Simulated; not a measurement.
# Na6PS8, a composed functional: a self-consistent calculation at fixed positions

Program: an electronic-structure code (development build), plane waves with its own PAW datasets. The cell is a crystal's, with a point defect. It was generated, and needn't be a real material.

## Input

Lengths are in Å, energies in eV and positions fractional. Keys for the starting density, mixing and convergence are left out.

```yaml
crystal:
  lattice:
    - [7.097103, -0.16408, 0.123629]
    - [-0.16408, 6.736807, -0.024007]
    - [0.12584, -0.024437, 7.249184]
  atoms:
    - { symbol: Na, position: [0.016941, 0.485037, 0.442503] }
    - { symbol: Na, position: [0.495805, 0.002377, 0.569511] }
    - { symbol: Na, position: [0.476755, 0.999996, 0.04043] }
    - { symbol: Na, position: [0.993386, 0.49625, 0.899529] }
    - { symbol: Na, position: [0.003493, 0.036665, 0.007851] }
    - { symbol: Na, position: [0.505975, 0.513772, 0.512547] }
    - { symbol: P, position: [0.985839, 0.038124, 0.54003] }
    - { symbol: S, position: [0.338043, 0.389336, 0.202124] }
    - { symbol: S, position: [0.354845, 0.68801, 0.841598] }
    - { symbol: S, position: [0.709457, 0.675096, 0.112883] }
    - { symbol: S, position: [0.638045, 0.280634, 0.868652] }
    - { symbol: S, position: [0.810728, 0.119388, 0.371614] }
    - { symbol: S, position: [0.871637, 0.845287, 0.69698] }
    - { symbol: S, position: [0.217096, 0.863806, 0.348404] }
    - { symbol: S, position: [0.14329, 0.154581, 0.684068] }
kpoints:
  mp_grid: { grid: [3, 3, 3], shift: [0.0, 0.5, 0.5] }
magnetization:
  spin_polarized: false
scf:
  occupations: { method: fermi_dirac }
  lower_state_search: "off"
hamiltonian:
  pseudopotentials: { kind: paw }
  xc: { exchange: r2scan, correlation: pbe }
basis:
  ecutwfc: 500
```

## Result

- Free energy: -16942.1751 eV per cell, -1129.4783 eV per atom (its zero depends on the PAW datasets)
- Energy extrapolated to zero smearing: -16941.9727 eV per cell
- Valence electrons: 107
- k-points at the start of the run: 14
- Spin: not polarised

Electrons near each atom are the smooth valence density's integral over a sphere (radii in Å: Na 1.40, P 1.39, S 1.32). The spheres may overlap, only waves up to 11 Å⁻¹ are summed, and the values aren't ionic charges.

| Atom | Electrons |
|---|---|
| Na 1 | 8.20 |
| Na 2 | 8.28 |
| Na 3 | 8.37 |
| Na 4 | 8.24 |
| Na 5 | 8.23 |
| Na 6 | 8.20 |
| P 7 | 6.56 |
| S 8 | 4.99 |
| S 9 | 5.04 |
| S 10 | 4.97 |
| S 11 | 5.06 |
| S 12 | 5.69 |
| S 13 | 5.71 |
| S 14 | 5.19 |
| S 15 | 5.98 |

Long-wave Fourier components of the smooth valence density, as its integral over the cell times exp(-iG·r), in electrons:

| h k l | d, Å | Re | Im |
|---|---|---|---|
| 0 0 1 | 7.246 | -2.89 | 6.19 |
| 1 0 0 | 7.088 | 3.15 | -1.66 |
| 0 1 0 | 6.731 | 7.43 | -1.68 |
| 1 0 1 | 5.157 | 0.15 | 4.51 |
| 1 -1 0 | 5.000 | -4.23 | 4.03 |
| 1 0 -1 | 4.981 | 3.68 | -0.29 |
| 0 1 -1 | 4.946 | 3.63 | -0.98 |
| 0 1 1 | 4.918 | 3.65 | 2.62 |
| 1 1 0 | 4.770 | -2.55 | -2.60 |
| 1 -1 1 | 4.172 | -1.00 | -4.58 |
| 1 -1 -1 | 4.061 | -2.30 | -1.64 |
| 1 1 1 | 4.019 | -2.91 | -2.94 |
| 1 1 -1 | 3.949 | -4.85 | -0.64 |
| 0 0 2 | 3.623 | 23.9 | 2.95 |

This state isn't known to be the ground state.
